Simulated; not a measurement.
# Mo2Te4SrSn2As2, r2SCAN: a self-consistent calculation at fixed positions

Program: an electronic-structure code (development build), plane waves with its own PAW datasets. The cell is a stack of two films. It was generated, and needn't be a real material.

## Input

Lengths are in Å, energies in eV and positions fractional. Keys for the starting density, mixing and convergence are left out.

```yaml
crystal:
  lattice:
    - [3.999053, 0.037624, -0.001516]
    - [-1.20044, -11.911223, 0.044763]
    - [-0.002843, -0.027963, 7.408868]
  atoms:
    - { symbol: Mo, position: [0.499356, 0.235276, 0.206603] }
    - { symbol: Mo, position: [0.970953, 0.685647, 0.324871] }
    - { symbol: Te, position: [0.555424, 0.544973, 0.115162] }
    - { symbol: Te, position: [0.02135, 0.060818, 0.278525] }
    - { symbol: Te, position: [0.528993, 0.8237, 0.209067] }
    - { symbol: Te, position: [0.10659, 0.342569, 0.304056] }
    - { symbol: Sr, position: [0.043371, 0.486078, 0.688802] }
    - { symbol: Sn, position: [0.422771, 0.091992, 0.840517] }
    - { symbol: Sn, position: [0.756337, 0.853393, 0.582392] }
    - { symbol: As, position: [0.747903, 0.638147, 0.90069] }
    - { symbol: As, position: [0.484853, 0.28112, 0.538961] }
kpoints:
  mp_grid: { grid: [5, 2, 3], shift: [0.5, 0.0, 0.0] }
magnetization:
  spin_polarized: false
scf:
  occupations: { method: fermi_dirac, width: 0.0103 }
  lower_state_search: "off"
hamiltonian:
  pseudopotentials: { kind: paw }
  xc: r2scan
basis:
  ecutwfc: 500
```

## Result

- Free energy: -63266.6471 eV per cell, -5751.5134 eV per atom (its zero depends on the PAW datasets)
- Energy extrapolated to zero smearing: -63266.6446 eV per cell
- Valence electrons: 160
- k-points at the start of the run: 16
- Spin: not polarised

Electrons near each atom are the smooth valence density's integral over a sphere (radii in Å: Mo 1.40, Te 1.40, Sr 1.40, Sn 1.40, As 1.40). The spheres may overlap, only waves up to 11 Å⁻¹ are summed, and the values aren't ionic charges.

| Atom | Electrons |
|---|---|
| Mo 1 | 12.90 |
| Mo 2 | 12.44 |
| Te 3 | 14.60 |
| Te 4 | 14.05 |
| Te 5 | 14.15 |
| Te 6 | 14.57 |
| Sr 7 | 8.04 |
| Sn 8 | 11.93 |
| Sn 9 | 12.02 |
| As 10 | 14.67 |
| As 11 | 14.14 |

Long-wave Fourier components of the smooth valence density, as its integral over the cell times exp(-iG·r), in electrons:

| h k l | d, Å | Re | Im |
|---|---|---|---|
| 0 1 0 | 11.899 | -8.24 | -2.16 |
| 0 0 1 | 7.409 | -4.77 | -38.5 |
| 0 1 1 | 6.311 | -12.8 | 11.8 |
| 0 1 -1 | 6.268 | -3.60 | 12.8 |
| 0 2 0 | 5.950 | -17.4 | -10.3 |
| 0 2 1 | 4.656 | 25.3 | -14.0 |
| 0 2 -1 | 4.622 | 11.4 | -48.1 |
| 1 0 0 | 3.975 | -16.3 | 13.4 |
| 0 3 0 | 3.966 | 3.54 | 8.11 |
| 1 -1 0 | 3.901 | 27.4 | -14.3 |
| 0 0 2 | 3.704 | -30.2 | -0.96 |
| 1 1 0 | 3.652 | -34.2 | 4.55 |
| 0 1 2 | 3.545 | -8.77 | 9.28 |
| 0 1 -2 | 3.529 | -9.96 | 0.30 |

This state isn't known to be the ground state.
